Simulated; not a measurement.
# KCd4P3, BLYP: a self-consistent calculation at fixed positions

Program: an electronic-structure code (development build), plane waves with its own PAW datasets. The cell matches entry 4326069 of the Crystallography Open Database, at 0.977 times its volume per atom.

## Input

Lengths are in Å, energies in eV and positions fractional. Keys for the starting density, mixing and convergence are left out.

```yaml
crystal:
  lattice:
    - [4.320028, 0.0, 0.0]
    - [-2.160014, 3.741259, 0.0]
    - [-2.160014, 1.247086, 11.703262]
  atoms:
    - { symbol: K, position: [0.5, 0.5, 0.5] }
    - { symbol: Cd, position: [0.09027, 0.90973, 0.27081] }
    - { symbol: Cd, position: [0.90973, 0.09027, 0.72919] }
    - { symbol: Cd, position: [0.30177, 0.69823, 0.90531] }
    - { symbol: Cd, position: [0.69823, 0.30177, 0.09469] }
    - { symbol: P, position: [0.22904, 0.77096, 0.68712] }
    - { symbol: P, position: [0.77096, 0.22904, 0.31288] }
    - { symbol: P, position: [0.0, 0.0, 0.0] }
kpoints:
  mp_grid: { grid: [5, 5, 2], shift: [0.0, 0.0, 0.0] }
magnetization:
  spin_polarized: false
scf:
  occupations: { method: cold, width: 0.0105 }
  lower_state_search: "off"
hamiltonian:
  pseudopotentials: { kind: paw }
  xc: blyp
basis:
  ecutwfc: 420
```

## Result

- Free energy: -36904.3633 eV per cell, -4613.0454 eV per atom (its zero depends on the PAW datasets)
- Energy extrapolated to zero smearing: -36904.3632 eV per cell
- Valence electrons: 104
- k-points at the start of the run: 18
- Spin: not polarised

Electrons near each atom are the smooth valence density's integral over a sphere (radii in Å: K 1.40, Cd 1.40, P 1.39). The spheres may overlap, only waves up to 11 Å⁻¹ are summed, and the values aren't ionic charges.

| Atom | Electrons |
|---|---|
| K 1 | 7.86 |
| Cd 2 | 18.85 |
| Cd 3 | 18.85 |
| Cd 4 | 18.77 |
| Cd 5 | 18.77 |
| P 6 | 4.59 |
| P 7 | 4.59 |
| P 8 | 4.49 |

Long-wave Fourier components of the smooth valence density, as its integral over the cell times exp(-iG·r), in electrons:

| h k l | d, Å | Re | Im |
|---|---|---|---|
| 0 0 1 | 11.703 | 19.6 | 0.00 |
| 0 0 2 | 5.852 | -15.4 | 0.00 |
| 0 0 3 | 3.901 | 7.37 | 0.00 |
| 0 1 0 | 3.720 | 13.4 | 0.00 |
| 1 0 0 | 3.720 | 13.4 | 0.00 |
| 1 -1 -1 | 3.720 | 13.4 | 0.00 |
| 0 1 1 | 3.659 | -7.82 | 0.00 |
| 1 -1 0 | 3.659 | -7.82 | 0.00 |
| 1 0 -1 | 3.659 | -7.82 | 0.00 |
| 0 1 -1 | 3.442 | 1.21 | 0.00 |
| 1 0 1 | 3.442 | 1.21 | 0.00 |
| 1 -1 -2 | 3.442 | 1.21 | 0.00 |
| 1 -1 1 | 3.302 | -56.3 | 0.00 |
| 0 1 2 | 3.302 | -56.3 | 0.00 |

This state isn't known to be the ground state.
